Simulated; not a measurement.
# Ba2Sn2Cu4Se8, PBE: a self-consistent calculation at fixed positions

Program: an electronic-structure code (development build), plane waves with its own PAW datasets. The cell is strained, with displaced atoms. It was generated, and needn't be a real material.

## Input

Lengths are in Å, energies in eV and positions fractional. Keys for the starting density, mixing and convergence are left out.

```yaml
crystal:
  lattice:
    - [-10.972637, -0.030445, -0.006226]
    - [-0.013491, -5.556669, 3.327688]
    - [0.017271, 5.563312, 3.338741]
  atoms:
    - { symbol: Ba, position: [0.999024, 0.635265, 0.638772] }
    - { symbol: Ba, position: [0.513624, 0.618994, 0.641047] }
    - { symbol: Sn, position: [0.742166, 0.362445, 0.076001] }
    - { symbol: Sn, position: [0.25137, 0.077791, 0.37276] }
    - { symbol: Cu, position: [0.876922, 0.01513, 0.441565] }
    - { symbol: Cu, position: [0.124313, 0.44926, 0.025796] }
    - { symbol: Cu, position: [0.637956, 0.02172, 0.448022] }
    - { symbol: Cu, position: [0.37289, 0.43757, 0.014562] }
    - { symbol: Se, position: [0.937118, 0.647483, 0.142879] }
    - { symbol: Se, position: [0.077808, 0.128934, 0.617904] }
    - { symbol: Se, position: [0.574924, 0.647961, 0.162688] }
    - { symbol: Se, position: [0.436863, 0.116571, 0.62599] }
    - { symbol: Se, position: [0.750005, 0.332934, 0.447035] }
    - { symbol: Se, position: [0.251407, 0.458457, 0.318752] }
    - { symbol: Se, position: [0.734415, 0.952631, 0.741439] }
    - { symbol: Se, position: [0.247392, 0.754, 0.96741] }
kpoints:
  mp_grid: { grid: [2, 3, 3], shift: [0.5, 0.0, 0.0] }
magnetization:
  spin_polarized: false
scf:
  occupations: { method: cold, width: 0.0611 }
  lower_state_search: "off"
hamiltonian:
  pseudopotentials: { kind: paw }
  xc: pbe
basis:
  ecutwfc: 420
```

## Result

- Free energy: -94211.7264 eV per cell, -5888.2329 eV per atom (its zero depends on the PAW datasets)
- Energy extrapolated to zero smearing: -94211.7264 eV per cell
- Valence electrons: 252
- k-points at the start of the run: 9
- Spin: not polarised

Electrons near each atom are the smooth valence density's integral over a sphere (radii in Å: Ba 1.40, Sn 1.40, Cu 1.40, Se 1.40). The spheres may overlap, only waves up to 11 Å⁻¹ are summed, and the values aren't ionic charges.

| Atom | Electrons |
|---|---|
| Ba 1 | 7.36 |
| Ba 2 | 7.39 |
| Sn 3 | 12.35 |
| Sn 4 | 12.40 |
| Cu 5 | 18.62 |
| Cu 6 | 18.67 |
| Cu 7 | 18.78 |
| Cu 8 | 18.56 |
| Se 9 | 15.13 |
| Se 10 | 15.22 |
| Se 11 | 15.19 |
| Se 12 | 15.14 |
| Se 13 | 15.24 |
| Se 14 | 15.19 |
| Se 15 | 15.13 |
| Se 16 | 15.10 |

Long-wave Fourier components of the smooth valence density, as the integral over the cell of the density times exp(-iG·r), in electrons:

| h k l | d, Å | Re | Im |
|---|---|---|---|
| 1 0 0 | 10.973 | -0.75 | 1.18 |
| 0 0 1 | 5.723 | -15.4 | -23.1 |
| 0 1 0 | 5.713 | -8.73 | -15.0 |
| 0 1 -1 | 5.560 | -84.1 | -1.97 |
| 2 0 0 | 5.486 | -32.1 | -7.75 |
| 1 0 -1 | 5.082 | -0.39 | -33.9 |
| 1 1 0 | 5.071 | -3.26 | 35.9 |
| 1 0 1 | 5.066 | 1.39 | -39.8 |
| 1 -1 0 | 5.063 | 1.07 | 32.1 |
| 1 1 -1 | 4.971 | 5.05 | 7.14 |
| 1 -1 1 | 4.949 | -7.67 | -2.56 |
| 2 0 -1 | 3.968 | -4.72 | -17.5 |
| 2 1 0 | 3.961 | -2.51 | 19.5 |
| 2 -1 0 | 3.953 | -4.50 | -20.0 |

This state isn't known to be the ground state.
